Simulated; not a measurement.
# Ca2IPAs4Nb4, PBE: a self-consistent calculation at fixed positions

Program: an electronic-structure code (development build), plane waves with its own PAW datasets. The cell is a stack of two films. It was generated, and needn't be a real material.

## Input

Lengths are in Å, energies in eV and positions fractional. Keys for the starting density, mixing and convergence are left out.

```yaml
crystal:
  lattice:
    - [4.006121, -0.017428, 0.036169]
    - [-1.128412, 3.742036, -0.027063]
    - [0.1784, -0.090701, 19.308582]
  atoms:
    - { symbol: Ca, position: [0.299954, 0.684238, 0.238953] }
    - { symbol: Ca, position: [0.913813, 0.984149, 0.070415] }
    - { symbol: I, position: [0.991844, 0.049866, 0.369524] }
    - { symbol: P, position: [0.598041, 0.394832, 0.152521] }
    - { symbol: As, position: [0.903231, 0.823737, 0.67948] }
    - { symbol: As, position: [0.395531, 0.320168, 0.947741] }
    - { symbol: As, position: [0.460291, 0.866965, 0.545809] }
    - { symbol: As, position: [0.942739, 0.400131, 0.806474] }
    - { symbol: Nb, position: [0.387283, 0.335191, 0.64827] }
    - { symbol: Nb, position: [0.891373, 0.830799, 0.892511] }
    - { symbol: Nb, position: [0.868787, 0.319462, 0.502637] }
    - { symbol: Nb, position: [0.379665, 0.858594, 0.769361] }
kpoints:
  mp_grid: { grid: [5, 5, 1], shift: [0.5, 0.5, 0.0] }
magnetization:
  spin_polarized: false
scf:
  occupations: { method: fermi_dirac }
  lower_state_search: "off"
hamiltonian:
  pseudopotentials: { kind: paw }
  xc: pbe
basis:
  ecutwfc: 420
```

## Result

- Free energy: -49536.5721 eV per cell, -4128.0477 eV per atom (its zero depends on the PAW datasets)
- Energy extrapolated to zero smearing: -49536.3991 eV per cell
- Valence electrons: 154
- k-points at the start of the run: 13
- Spin: not polarised

Electrons near each atom are the smooth valence density's integral over a sphere (radii in Å: Ca 1.40, I 1.40, P 1.39, As 1.40, Nb 1.40). The spheres may overlap, only waves up to 11 Å⁻¹ are summed, and the values aren't ionic charges.

| Atom | Electrons |
|---|---|
| Ca 1 | 8.50 |
| Ca 2 | 8.44 |
| I 3 | 15.14 |
| P 4 | 4.50 |
| As 5 | 14.46 |
| As 6 | 14.06 |
| As 7 | 14.46 |
| As 8 | 14.63 |
| Nb 9 | 11.38 |
| Nb 10 | 11.38 |
| Nb 11 | 11.35 |
| Nb 12 | 11.60 |

Long-wave Fourier components of the smooth valence density, as its integral over the cell times exp(-iG·r), in electrons:

| h k l | d, Å | Re | Im |
|---|---|---|---|
| 0 0 1 | 19.306 | -9.31 | 37.2 |
| 0 0 2 | 9.653 | -3.07 | 5.06 |
| 0 0 3 | 6.435 | -1.72 | 5.23 |
| 0 0 4 | 4.826 | -1.46 | 0.05 |
| 0 0 5 | 3.861 | -6.12 | 12.4 |
| 1 0 0 | 3.830 | 12.9 | 0.27 |
| 1 0 1 | 3.768 | -3.18 | -3.41 |
| 1 0 -1 | 3.746 | 2.62 | 0.07 |
| 0 1 0 | 3.737 | 13.3 | 1.92 |
| 0 1 -1 | 3.675 | -6.00 | 2.01 |
| 0 1 1 | 3.663 | -15.7 | -9.69 |
| 1 0 2 | 3.578 | -11.0 | 26.8 |
| 1 0 -2 | 3.542 | -9.55 | -13.2 |
| 0 1 -2 | 3.496 | -4.24 | -17.2 |

This state isn't known to be the ground state.
